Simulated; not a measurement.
# PuO2, r2SCAN +U with spin-orbit coupling: a self-consistent calculation at fixed positions

Program: an electronic-structure code (development build), plane waves with its own PAW datasets. The cell is a known structure type with other elements put in, at an estimated volume. It was generated, and needn't be a real material.

## Input

Lengths are in Å, energies in eV and positions fractional. Keys for the starting density, mixing and convergence are left out.

```yaml
crystal:
  lattice:
    - [0.0, 2.70495336, 2.70495336]
    - [2.70495336, 0.0, 2.70495336]
    - [2.70495336, 2.70495336, 0.0]
  atoms:
    - { symbol: Pu, position: [0.0, 0.0, 0.0] }
    - { symbol: O, position: [0.25, 0.25, 0.25] }
    - { symbol: O, position: [0.75, 0.75, 0.75] }
kpoints:
  mp_grid: { grid: [6, 6, 6], shift: [0.0, 0.0, 0.0] }
magnetization:
  noncollinear: true
  spin_orbit: true
scf:
  occupations: { method: fermi_dirac }
hamiltonian:
  pseudopotentials: { kind: paw_fr }
  xc: r2scan
  hubbard:
    projectors: all-electron-ortho-atomic
    sites: [{ species: Pu, l: f, u_eff: 3.65 }]
basis:
  ecutwfc: 500
```

## Result

- Free energy: -16189.6944 eV per cell, -5396.5648 eV per atom (its zero depends on the PAW datasets)
- Energy extrapolated to zero smearing: -16189.6943 eV per cell
- Valence electrons: 28
- k-points at the start of the run: 112 (the crystal's symmetry wasn't imposed)
- Spin: spinor wavefunctions, with every site's spin moment under 0.01 μB

Electrons near each atom are the smooth valence density's integral over a sphere (radii in Å: Pu 1.40, O 0.95). The spheres may overlap, only waves up to 11 Å⁻¹ are summed, and the values aren't ionic charges.

| Atom | Electrons |
|---|---|
| Pu 1 | 13.10 |
| O 2 | 5.78 |
| O 3 | 5.78 |

Eigenvalues of the Hubbard occupation matrices (spin and orbital together):

- Pu 1 5f: 0.04 0.04 0.05 0.05 0.05 0.05 0.05 0.05 0.17 0.17 0.99 0.99 0.99 0.99

Long-wave Fourier components of the smooth valence density, as the integral over the cell of the density times exp(-iG·r), in electrons:

| h k l | d, Å | Re | Im |
|---|---|---|---|
| 0 0 1 | 3.123 | 7.70 | 0.00 |
| 0 1 0 | 3.123 | 7.70 | 0.00 |
| 1 0 0 | 3.123 | 7.70 | 0.00 |
| 1 1 1 | 3.123 | 7.71 | 0.00 |
| 0 1 1 | 2.705 | -2.20 | 0.00 |
| 1 0 1 | 2.705 | -2.20 | 0.00 |
| 1 1 0 | 2.705 | -2.20 | 0.00 |
| 0 1 -1 | 1.913 | 8.75 | 0.00 |
| 1 0 -1 | 1.913 | 8.75 | 0.00 |
| 1 1 2 | 1.913 | 8.73 | 0.00 |
| 1 -1 0 | 1.913 | 8.75 | 0.00 |
| 1 2 1 | 1.913 | 8.73 | 0.00 |
| 2 1 1 | 1.913 | 8.73 | 0.00 |
| 0 1 2 | 1.631 | 1.69 | 0.00 |

A later search on this cell and these settings reached a state 895 meV per atom lower, so the state above isn't the ground state. An open f shell has many self-consistent states, and a run often ends in a higher one.
